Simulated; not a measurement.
# CuF3K, LDA +U: a self-consistent calculation at fixed positions

Program: an electronic-structure code (development build), plane waves with its own PAW datasets. The cell is a known structure type with other elements put in, at an estimated volume. It was generated, and needn't be a real material.

## Input

Lengths are in Å, energies in eV and positions fractional. Keys for the starting density, mixing and convergence are left out.

```yaml
crystal:
  lattice:
    - [4.06345853, 0.0, 0.0]
    - [0.0, 4.06345853, 0.0]
    - [0.0, 0.0, 4.06345853]
  atoms:
    - { symbol: Cu, position: [0.0, 0.0, 0.0], spin: 1.0 }
    - { symbol: F, position: [0.5, 0.0, 0.0] }
    - { symbol: F, position: [0.0, 0.5, 0.0] }
    - { symbol: F, position: [0.0, 0.0, 0.5] }
    - { symbol: K, position: [0.5, 0.5, 0.5] }
kpoints:
  mp_grid: { grid: [5, 5, 5], shift: [0.0, 0.0, 0.0] }
magnetization:
  spin_polarized: true
scf:
  occupations: { method: gaussian, width: 0.0126 }
hamiltonian:
  pseudopotentials: { kind: paw }
  xc: lda
  hubbard:
    projectors: all-electron-ortho-atomic
    sites: [{ species: Cu, l: d, u_eff: 6.98 }]
basis:
  ecutwfc: 420
```

## Result

- Free energy: -10433.9130 eV per cell, -2086.7826 eV per atom (its zero depends on the PAW datasets)
- Energy extrapolated to zero smearing: -10433.9130 eV per cell
- Valence electrons: 49
- k-points at the start of the run: 63 (the crystal's symmetry wasn't imposed)
- Spin: collinear
- Total spin moment of the cell: about 1.0 μB

Electrons near each atom are the smooth valence density's integral over a sphere (radii in Å: Cu 1.40, F 0.96, K 1.40). The spheres may overlap, only waves up to 11 Å⁻¹ are summed, and the values aren't ionic charges. The spin moments are the program's own, from other spheres that don't overlap.

| Atom | Electrons | Spin moment, μB |
|---|---|---|
| Cu 1 | 18.60 | 0.84 |
| F 2 | 6.69 | 0.03 |
| F 3 | 6.68 | 0.08 |
| F 4 | 6.69 | 0.03 |
| K 5 | 7.85 | 0.00 |

Eigenvalues of the Hubbard occupation matrices (spin up; spin down):

- Cu 1 3d: 0.99 0.99 1.00 1.00 1.00; 0.17 0.99 1.00 1.00 1.00

Long-wave Fourier components of the smooth valence density, as the integral over the cell of the density times exp(-iG·r), in electrons:

| h k l | d, Å | Re | Im |
|---|---|---|---|
| 0 0 1 | 4.064 | 15.8 | 0.00 |
| 0 1 0 | 4.064 | 15.9 | 0.00 |
| 1 0 0 | 4.064 | 15.8 | 0.00 |
| 0 1 1 | 2.873 | 13.6 | 0.00 |
| 0 1 -1 | 2.873 | 13.6 | 0.00 |
| 1 0 1 | 2.873 | 13.5 | 0.00 |
| 1 0 -1 | 2.873 | 13.5 | 0.00 |
| 1 1 0 | 2.873 | 13.6 | 0.00 |
| 1 -1 0 | 2.873 | 13.6 | 0.00 |
| 1 1 1 | 2.346 | -5.06 | 0.00 |
| 1 1 -1 | 2.346 | -5.06 | 0.00 |
| 1 -1 1 | 2.346 | -5.06 | 0.00 |
| 1 -1 -1 | 2.346 | -5.06 | 0.00 |
| 0 0 2 | 2.032 | 26.5 | 0.00 |

This state isn't known to be the ground state.
